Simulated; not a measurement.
# NbO3Ca, PBE: a self-consistent calculation at fixed positions

Program: an electronic-structure code (development build), plane waves with its own PAW datasets. The cell is a known structure type with other elements put in, at an estimated volume. It was generated, and needn't be a real material.

## Input

Lengths are in Å, energies in eV and positions fractional. Keys for the starting density, mixing and convergence are left out.

```yaml
crystal:
  lattice:
    - [4.1642652, 0.0, 0.0]
    - [0.0, 4.1642652, 0.0]
    - [0.0, 0.0, 4.1642652]
  atoms:
    - { symbol: Nb, position: [0.0, 0.0, 0.0], spin: 1.0 }
    - { symbol: O, position: [0.5, 0.0, 0.0] }
    - { symbol: O, position: [0.0, 0.5, 0.0] }
    - { symbol: O, position: [0.0, 0.0, 0.5] }
    - { symbol: Ca, position: [0.5, 0.5, 0.5] }
kpoints:
  mp_grid: { grid: [4, 4, 4], shift: [0.5, 0.5, 0.5] }
magnetization:
  spin_polarized: true
scf:
  occupations: { method: fermi_dirac }
hamiltonian:
  pseudopotentials: { kind: paw }
  xc: pbe
basis:
  ecutwfc: 420
```

## Result

- Free energy: -8077.3282 eV per cell, -1615.4656 eV per atom (its zero depends on the PAW datasets)
- Energy extrapolated to zero smearing: -8077.2954 eV per cell
- Valence electrons: 41
- k-points at the start of the run: 4
- Spin: collinear
- Total spin moment of the cell: about 0.4 μB

Electrons near each atom are the smooth valence density's integral over a sphere (radii in Å: Nb 1.40, O 0.95, Ca 1.40). The spheres may overlap, only waves up to 11 Å⁻¹ are summed, and the values aren't ionic charges. The spin moments are the program's own, from other spheres that don't overlap.

| Atom | Electrons | Spin moment, μB |
|---|---|---|
| Nb 1 | 11.61 | 0.18 |
| O 2 | 5.67 | 0.00 |
| O 3 | 5.67 | 0.00 |
| O 4 | 5.67 | 0.00 |
| Ca 5 | 8.22 | 0.01 |

Long-wave Fourier components of the smooth valence density, as the integral over the cell of the density times exp(-iG·r), in electrons:

| h k l | d, Å | Re | Im |
|---|---|---|---|
| 0 0 1 | 4.164 | 7.18 | 0.00 |
| 0 1 0 | 4.164 | 7.18 | 0.00 |
| 1 0 0 | 4.164 | 7.18 | 0.00 |
| 0 1 1 | 2.945 | 7.55 | 0.00 |
| 0 1 -1 | 2.945 | 7.55 | 0.00 |
| 1 0 1 | 2.945 | 7.55 | 0.00 |
| 1 0 -1 | 2.945 | 7.55 | 0.00 |
| 1 1 0 | 2.945 | 7.55 | 0.00 |
| 1 -1 0 | 2.945 | 7.55 | 0.00 |
| 1 1 1 | 2.404 | -10.7 | 0.00 |
| 1 1 -1 | 2.404 | -10.7 | 0.00 |
| 1 -1 1 | 2.404 | -10.7 | 0.00 |
| 1 -1 -1 | 2.404 | -10.7 | 0.00 |
| 0 0 2 | 2.082 | 17.3 | 0.00 |

This state isn't known to be the ground state.
